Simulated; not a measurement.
# C4O8Rb4, PBE: a self-consistent calculation at fixed positions

Program: an electronic-structure code (development build), plane waves with its own PAW datasets. The cell matches entry 4313231 of the Crystallography Open Database, at 0.986 times its volume per atom.

## Input

Lengths are in Å, energies in eV and positions fractional. Keys for the starting density, mixing and convergence are left out.

```yaml
crystal:
  lattice:
    - [11.23412985, 0.0, 0.0]
    - [0.0, 6.26472598, 0.0]
    - [0.0, 0.0, 3.6048237]
  atoms:
    - { symbol: C, position: [0.44022, 0.0632, 0.0] }
    - { symbol: C, position: [0.55978, 0.9368, 0.0] }
    - { symbol: C, position: [0.94022, 0.4368, 0.0] }
    - { symbol: C, position: [0.05978, 0.5632, 0.0] }
    - { symbol: O, position: [0.45168, 0.2584, 0.0] }
    - { symbol: O, position: [0.54832, 0.7416, 0.0] }
    - { symbol: O, position: [0.95168, 0.2416, 0.0] }
    - { symbol: O, position: [0.04832, 0.7584, 0.0] }
    - { symbol: O, position: [0.34863, 0.97059, 0.0] }
    - { symbol: O, position: [0.65137, 0.02941, 0.0] }
    - { symbol: O, position: [0.84863, 0.52941, 0.0] }
    - { symbol: O, position: [0.15137, 0.47059, 0.0] }
    - { symbol: Rb, position: [0.3472, 0.59303, 0.5] }
    - { symbol: Rb, position: [0.6528, 0.40697, 0.5] }
    - { symbol: Rb, position: [0.8472, 0.90697, 0.5] }
    - { symbol: Rb, position: [0.1528, 0.09303, 0.5] }
kpoints:
  mp_grid: { grid: [2, 3, 5], shift: [0.5, 0.0, 0.5] }
magnetization:
  spin_polarized: true
scf:
  occupations: { method: fermi_dirac }
hamiltonian:
  pseudopotentials: { kind: paw }
  xc: pbe
basis:
  ecutwfc: 420
```

## Result

- Free energy: -18616.2885 eV per cell, -1163.5180 eV per atom (its zero depends on the PAW datasets)
- Energy extrapolated to zero smearing: -18616.2885 eV per cell
- Valence electrons: 100
- k-points at the start of the run: 6
- Spin: collinear, with every site's spin moment under 0.01 μB

Electrons near each atom are the smooth valence density's integral over a sphere (radii in Å: C 1.06, O 0.95, Rb 1.40). The spheres may overlap, only waves up to 11 Å⁻¹ are summed, and the values aren't ionic charges.

| Atom | Electrons |
|---|---|
| C 1 | 6.12 |
| C 2 | 6.12 |
| C 3 | 6.12 |
| C 4 | 6.12 |
| O 5 | 6.01 |
| O 6 | 6.01 |
| O 7 | 6.01 |
| O 8 | 6.01 |
| O 9 | 6.10 |
| O 10 | 6.10 |
| O 11 | 6.10 |
| O 12 | 6.10 |
| Rb 13 | 7.47 |
| Rb 14 | 7.47 |
| Rb 15 | 7.47 |
| Rb 16 | 7.47 |

Long-wave Fourier components of the smooth valence density, as its integral over the cell times exp(-iG·r), in electrons:

| h k l | d, Å | Re | Im |
|---|---|---|---|
| 2 0 0 | 5.617 | 11.2 | 0.00 |
| 1 1 0 | 5.471 | -9.43 | 0.00 |
| 1 -1 0 | 5.471 | -9.43 | 0.00 |
| 2 1 0 | 4.182 | -0.91 | 0.00 |
| 2 -1 0 | 4.182 | 0.91 | 0.00 |
| 0 0 1 | 3.605 | 29.9 | 0.00 |
| 0 2 0 | 3.132 | 11.8 | 0.00 |
| 2 0 1 | 3.034 | 21.2 | 0.00 |
| 2 0 -1 | 3.034 | 21.2 | 0.00 |
| 1 2 0 | 3.017 | -8.84 | 0.00 |
| 1 -2 0 | 3.017 | 8.84 | 0.00 |
| 1 1 1 | 3.010 | -24.8 | 0.00 |
| 1 1 -1 | 3.010 | -24.8 | 0.00 |
| 1 -1 1 | 3.010 | -24.8 | 0.00 |

This state isn't known to be the ground state.
